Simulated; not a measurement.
# PdHf2, r2SCAN: a self-consistent calculation at fixed positions

Program: an electronic-structure code (development build), plane waves with its own PAW datasets. The cell matches entry 1522586 of the Crystallography Open Database, at 1.046 times its volume per atom.

## Input

Lengths are in Å, energies in eV and positions fractional. Keys for the starting density, mixing and convergence are left out.

```yaml
crystal:
  lattice:
    - [0.0, 3.299947, 0.0]
    - [3.299947, 0.0, 0.0]
    - [1.649974, 1.649974, -5.613768]
  atoms:
    - { symbol: Pd, position: [0.0, 0.0, 0.0] }
    - { symbol: Hf, position: [0.33, 0.33, 0.34] }
    - { symbol: Hf, position: [0.67, 0.67, 0.66] }
kpoints:
  mp_grid: { grid: [6, 6, 3], shift: [0.0, 0.0, 0.5] }
magnetization:
  spin_polarized: false
scf:
  occupations: { method: gaussian, width: 0.2104 }
  lower_state_search: "off"
hamiltonian:
  pseudopotentials: { kind: paw }
  xc: r2scan
basis:
  ecutwfc: 500
```

## Result

- Free energy: -38453.0442 eV per cell, -12817.6814 eV per atom (its zero depends on the PAW datasets)
- Energy extrapolated to zero smearing: -38453.0222 eV per cell
- Valence electrons: 70
- k-points at the start of the run: 34
- Spin: not polarised

Electrons near each atom are the smooth valence density's integral over a sphere (radii in Å: Pd 1.40, Hf 1.40). The spheres may overlap, only waves up to 11 Å⁻¹ are summed, and the values aren't ionic charges.

| Atom | Electrons |
|---|---|
| Pd 1 | 17.27 |
| Hf 2 | 23.97 |
| Hf 3 | 23.97 |

Long-wave Fourier components of the smooth valence density, as its integral over the cell times exp(-iG·r), in electrons:

| h k l | d, Å | Re | Im |
|---|---|---|---|
| 0 0 1 | 5.614 | -8.70 | 0.00 |
| 0 1 1 | 3.166 | -5.09 | 0.00 |
| 1 0 1 | 3.166 | -5.09 | 0.00 |
| 0 1 0 | 3.166 | -5.09 | 0.00 |
| 1 0 0 | 3.166 | -5.09 | 0.00 |
| 0 0 2 | 2.807 | -2.94 | 0.00 |
| 0 1 2 | 2.475 | 39.7 | 0.00 |
| 0 1 -1 | 2.475 | 39.7 | 0.00 |
| 1 0 2 | 2.475 | 39.7 | 0.00 |
| 1 0 -1 | 2.475 | 39.7 | 0.00 |
| 1 1 1 | 2.333 | 37.5 | 0.00 |
| 1 -1 0 | 2.333 | 37.5 | 0.00 |
| 1 1 0 | 2.155 | -5.85 | 0.00 |
| 1 1 2 | 2.155 | -5.85 | 0.00 |

This state isn't known to be the ground state.
